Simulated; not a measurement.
# Pd2, a composed functional: a self-consistent calculation at fixed positions

Program: an electronic-structure code (development build), plane waves with its own PAW datasets. The cell is a known structure type with other elements put in, at an estimated volume. It was generated, and needn't be a real material.

## Input

Lengths are in Å, energies in eV and positions fractional. Keys for the starting density, mixing and convergence are left out.

```yaml
crystal:
  lattice:
    - [1.852016, 3.704032, 1.852016]
    - [1.852016, 0.0, 1.852016]
    - [-1.852016, 0.0, 1.852016]
  atoms:
    - { symbol: Pd, position: [0.0, 0.0, 0.0], spin: 1.0 }
    - { symbol: Pd, position: [0.5, 0.0, 0.5], spin: 1.0 }
kpoints:
  mp_grid: { grid: [5, 8, 7], shift: [0.5, 0.5, 0.5] }
magnetization:
  spin_polarized: true
scf:
  occupations: { method: fermi_dirac }
hamiltonian:
  pseudopotentials: { kind: paw }
  xc: { exchange: r2scan, correlation: pbesol }
basis:
  ecutwfc: 500
```

## Result

- Free energy: -13987.6117 eV per cell, -6993.8058 eV per atom (its zero depends on the PAW datasets)
- Energy extrapolated to zero smearing: -13987.5597 eV per cell
- Valence electrons: 36
- k-points at the start of the run: 80
- Spin: collinear
- Total spin moment of the cell: about 0.4 μB

Electrons near each atom are the smooth valence density's integral over a sphere (radii in Å: Pd 1.40). The spheres may overlap, only waves up to 11 Å⁻¹ are summed, and the values aren't ionic charges. The spin moments are the program's own, from other spheres that don't overlap.

| Atom | Electrons | Spin moment, μB |
|---|---|---|
| Pd 1 | 17.78 | 0.22 |
| Pd 2 | 17.78 | 0.22 |

Long-wave Fourier components of the smooth valence density, as its integral over the cell times exp(-iG·r), in electrons:

| h k l | d, Å | Re | Im |
|---|---|---|---|
| 0 1 0 | 2.139 | 16.3 | 0.00 |
| 1 0 1 | 2.139 | 16.3 | 0.00 |
| 1 0 -1 | 2.139 | 16.3 | 0.00 |
| 2 1 0 | 2.139 | 16.3 | 0.00 |
| 1 1 1 | 1.852 | 13.1 | 0.00 |
| 1 1 -1 | 1.852 | 13.1 | 0.00 |
| 2 0 0 | 1.852 | 13.1 | 0.00 |
| 3 1 -1 | 1.310 | 5.67 | 0.00 |
| 0 0 2 | 1.310 | 5.67 | 0.00 |
| 1 -1 1 | 1.310 | 5.67 | 0.00 |
| 1 -1 -1 | 1.310 | 5.67 | 0.00 |
| 2 2 0 | 1.310 | 5.67 | 0.00 |
| 3 1 1 | 1.310 | 5.67 | 0.00 |
| 3 2 -1 | 1.117 | 2.92 | 0.00 |

This state isn't known to be the ground state.
